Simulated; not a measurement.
# Se4Cu2Cr2, LDA: a self-consistent calculation at fixed positions

Program: an electronic-structure code (development build), plane waves with its own PAW datasets. The cell is a crystal's, with a point defect. It was generated, and needn't be a real material.

## Input

Lengths are in Å, energies in eV and positions fractional. Keys for the starting density, mixing and convergence are left out.

```yaml
crystal:
  lattice:
    - [5.354786, 3.352675, -0.060982]
    - [-1.673923, 3.160409, -0.153251]
    - [1.866241, 0.852612, 6.862995]
  atoms:
    - { symbol: Se, position: [0.989413, 0.002193, 0.010672] }
    - { symbol: Cu, position: [0.503156, 0.486242, 0.999669] }
    - { symbol: Se, position: [0.369489, 0.523942, 0.391446] }
    - { symbol: Se, position: [0.866319, 0.992416, 0.400161] }
    - { symbol: Cr, position: [0.269716, 0.999933, 0.212195] }
    - { symbol: Cr, position: [0.75176, 0.515122, 0.235652] }
    - { symbol: Se, position: [0.247787, 0.520465, 0.777167] }
    - { symbol: Cu, position: [0.753345, 0.989413, 0.785565] }
kpoints:
  mp_grid: { grid: [3, 5, 3], shift: [0.5, 0.5, 0.5] }
magnetization:
  spin_polarized: false
scf:
  occupations: { method: fermi_dirac, width: 0.0281 }
  lower_state_search: "off"
hamiltonian:
  pseudopotentials: { kind: paw }
  xc: lda
basis:
  ecutwfc: 420
```

## Result

- Free energy: -41287.0670 eV per cell, -5160.8834 eV per atom (its zero depends on the PAW datasets)
- Energy extrapolated to zero smearing: -41287.0522 eV per cell
- Valence electrons: 130
- k-points at the start of the run: 23
- Spin: not polarised

Electrons near each atom are the smooth valence density's integral over a sphere (radii in Å: Se 1.40, Cu 1.40, Cr 1.40). The spheres may overlap, only waves up to 11 Å⁻¹ are summed, and the values aren't ionic charges.

| Atom | Electrons |
|---|---|
| Se 1 | 15.16 |
| Cu 2 | 18.57 |
| Se 3 | 15.20 |
| Se 4 | 15.20 |
| Cr 5 | 13.47 |
| Cr 6 | 13.63 |
| Se 7 | 14.89 |
| Cu 8 | 18.26 |

Long-wave Fourier components of the smooth valence density, as the integral over the cell of the density times exp(-iG·r), in electrons:

| h k l | d, Å | Re | Im |
|---|---|---|---|
| 0 0 1 | 6.865 | 19.9 | -12.0 |
| 1 0 0 | 6.049 | -4.45 | 4.92 |
| 1 0 1 | 5.341 | -6.87 | 1.93 |
| 1 0 -1 | 4.015 | -0.83 | -0.69 |
| 0 1 0 | 3.558 | 0.35 | 4.40 |
| 0 0 2 | 3.432 | -10.9 | 25.3 |
| 1 0 2 | 3.425 | -7.71 | -2.97 |
| 0 1 -1 | 3.269 | -1.25 | -6.04 |
| 1 1 0 | 3.199 | 40.5 | 24.0 |
| 2 0 1 | 3.108 | 34.8 | -22.1 |
| 0 1 1 | 3.060 | -1.40 | 0.84 |
| 2 0 0 | 3.025 | -20.6 | 25.4 |
| 1 1 1 | 2.987 | -20.9 | -15.8 |
| 1 -1 0 | 2.951 | 38.0 | 22.4 |

This state isn't known to be the ground state. Spin polarisation was switched off, and a magnetic state may lie much lower.
